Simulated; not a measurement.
# GeGa, PBE: a self-consistent calculation at fixed positions

Program: an electronic-structure code (development build), plane waves with its own PAW datasets. The cell is a known structure type with other elements put in, at an estimated volume. It was generated, and needn't be a real material.

## Input

Lengths are in Å, energies in eV and positions fractional. Keys for the starting density, mixing and convergence are left out.

```yaml
crystal:
  lattice:
    - [0.0, 2.574564, 2.574564]
    - [2.574564, 0.0, 2.574564]
    - [2.574564, 2.574564, 0.0]
  atoms:
    - { symbol: Ge, position: [0.0, 0.0, 0.0] }
    - { symbol: Ga, position: [0.5, 0.5, 0.5] }
kpoints:
  mp_grid: { grid: [6, 6, 6], shift: [0.0, 0.0, 0.0] }
magnetization:
  spin_polarized: false
scf:
  occupations: { method: fermi_dirac }
  lower_state_search: "off"
hamiltonian:
  pseudopotentials: { kind: paw }
  xc: pbe
basis:
  ecutwfc: 420
```

## Result

- Free energy: -8077.4981 eV per cell, -4038.7490 eV per atom (its zero depends on the PAW datasets)
- Energy extrapolated to zero smearing: -8077.4780 eV per cell
- Valence electrons: 27
- k-points at the start of the run: 16
- Spin: not polarised

Electrons near each atom are the smooth valence density's integral over a sphere (radii in Å: Ge 1.40, Ga 1.40). The spheres may overlap, only waves up to 11 Å⁻¹ are summed, and the values aren't ionic charges.

| Atom | Electrons |
|---|---|
| Ge 1 | 13.08 |
| Ga 2 | 12.26 |

Long-wave Fourier components of the smooth valence density, as its integral over the cell times exp(-iG·r), in electrons:

| h k l | d, Å | Re | Im |
|---|---|---|---|
| 0 0 1 | 2.973 | 0.58 | 0.00 |
| 0 1 0 | 2.973 | 0.58 | 0.00 |
| 1 0 0 | 2.973 | 0.58 | 0.00 |
| 1 1 1 | 2.973 | 0.58 | 0.00 |
| 0 1 1 | 2.575 | 17.0 | 0.00 |
| 1 0 1 | 2.575 | 17.0 | 0.00 |
| 1 1 0 | 2.575 | 17.0 | 0.00 |
| 0 1 -1 | 1.821 | 13.1 | 0.00 |
| 1 0 -1 | 1.821 | 13.1 | 0.00 |
| 1 1 2 | 1.821 | 13.1 | 0.00 |
| 1 2 1 | 1.821 | 13.1 | 0.00 |
| 1 -1 0 | 1.821 | 13.1 | 0.00 |
| 2 1 1 | 1.821 | 13.1 | 0.00 |
| 0 1 2 | 1.552 | 0.27 | 0.00 |

This state isn't known to be the ground state.
